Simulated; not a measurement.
# Ba2ReO6, r2SCAN: a self-consistent calculation at fixed positions

Program: an electronic-structure code (development build), plane waves with its own PAW datasets. The cell is a crystal's, with a point defect. It was generated, and needn't be a real material.

## Input

Lengths are in Å, energies in eV and positions fractional. Keys for the starting density, mixing and convergence are left out.

```yaml
crystal:
  lattice:
    - [-0.09877, 4.095334, 4.074255]
    - [3.994071, -0.030257, 4.005742]
    - [4.042064, 4.074813, -0.07825]
  atoms:
    - { symbol: Ba, position: [0.257232, 0.255921, 0.240577] }
    - { symbol: Ba, position: [0.763344, 0.739428, 0.746195] }
    - { symbol: Re, position: [0.006729, 0.017765, 0.007746] }
    - { symbol: O, position: [0.772089, 0.221864, 0.234919] }
    - { symbol: O, position: [0.291975, 0.738237, 0.2423] }
    - { symbol: O, position: [0.255773, 0.767149, 0.761851] }
    - { symbol: O, position: [0.762854, 0.278665, 0.729615] }
    - { symbol: O, position: [0.26071, 0.257041, 0.738887] }
    - { symbol: O, position: [0.802672, 0.769352, 0.175616] }
kpoints:
  mp_grid: { grid: [4, 4, 4], shift: [0.5, 0.5, 0.5] }
magnetization:
  spin_polarized: false
scf:
  occupations: { method: gaussian, width: 0.0399 }
  lower_state_search: "off"
hamiltonian:
  pseudopotentials: { kind: paw }
  xc: r2scan
basis:
  ecutwfc: 500
```

## Result

- Free energy: -26223.8041 eV per cell, -2913.7560 eV per atom (its zero depends on the PAW datasets)
- Energy extrapolated to zero smearing: -26223.7994 eV per cell
- Valence electrons: 71
- k-points at the start of the run: 32
- Spin: not polarised

Electrons near each atom are the smooth valence density's integral over a sphere (radii in Å: Ba 1.40, Re 1.40, O 0.95). The spheres may overlap, only waves up to 11 Å⁻¹ are summed, and the values aren't ionic charges.

| Atom | Electrons |
|---|---|
| Ba 1 | 7.36 |
| Ba 2 | 7.37 |
| Re 3 | 14.39 |
| O 4 | 5.76 |
| O 5 | 5.52 |
| O 6 | 5.57 |
| O 7 | 5.53 |
| O 8 | 5.57 |
| O 9 | 5.68 |

Long-wave Fourier components of the smooth valence density, as its integral over the cell times exp(-iG·r), in electrons:

| h k l | d, Å | Re | Im |
|---|---|---|---|
| 1 0 0 | 4.786 | 12.3 | -0.71 |
| 0 0 1 | 4.754 | 13.8 | 0.10 |
| 0 1 0 | 4.679 | 10.8 | -1.10 |
| 1 1 1 | 4.633 | 12.4 | -2.23 |
| 1 0 1 | 4.100 | 9.94 | 0.10 |
| 1 1 0 | 4.077 | 10.1 | -1.08 |
| 0 1 1 | 4.065 | 9.92 | -0.41 |
| 1 0 -1 | 2.932 | 6.74 | 1.70 |
| 1 -1 0 | 2.905 | 5.74 | 1.08 |
| 0 1 -1 | 2.895 | 6.25 | 3.73 |
| 2 1 1 | 2.887 | 5.59 | 1.04 |
| 1 1 2 | 2.869 | 4.80 | 1.16 |
| 1 2 1 | 2.828 | 4.87 | -3.01 |
| 1 -1 -1 | 2.486 | 4.70 | 0.59 |

This state isn't known to be the ground state.
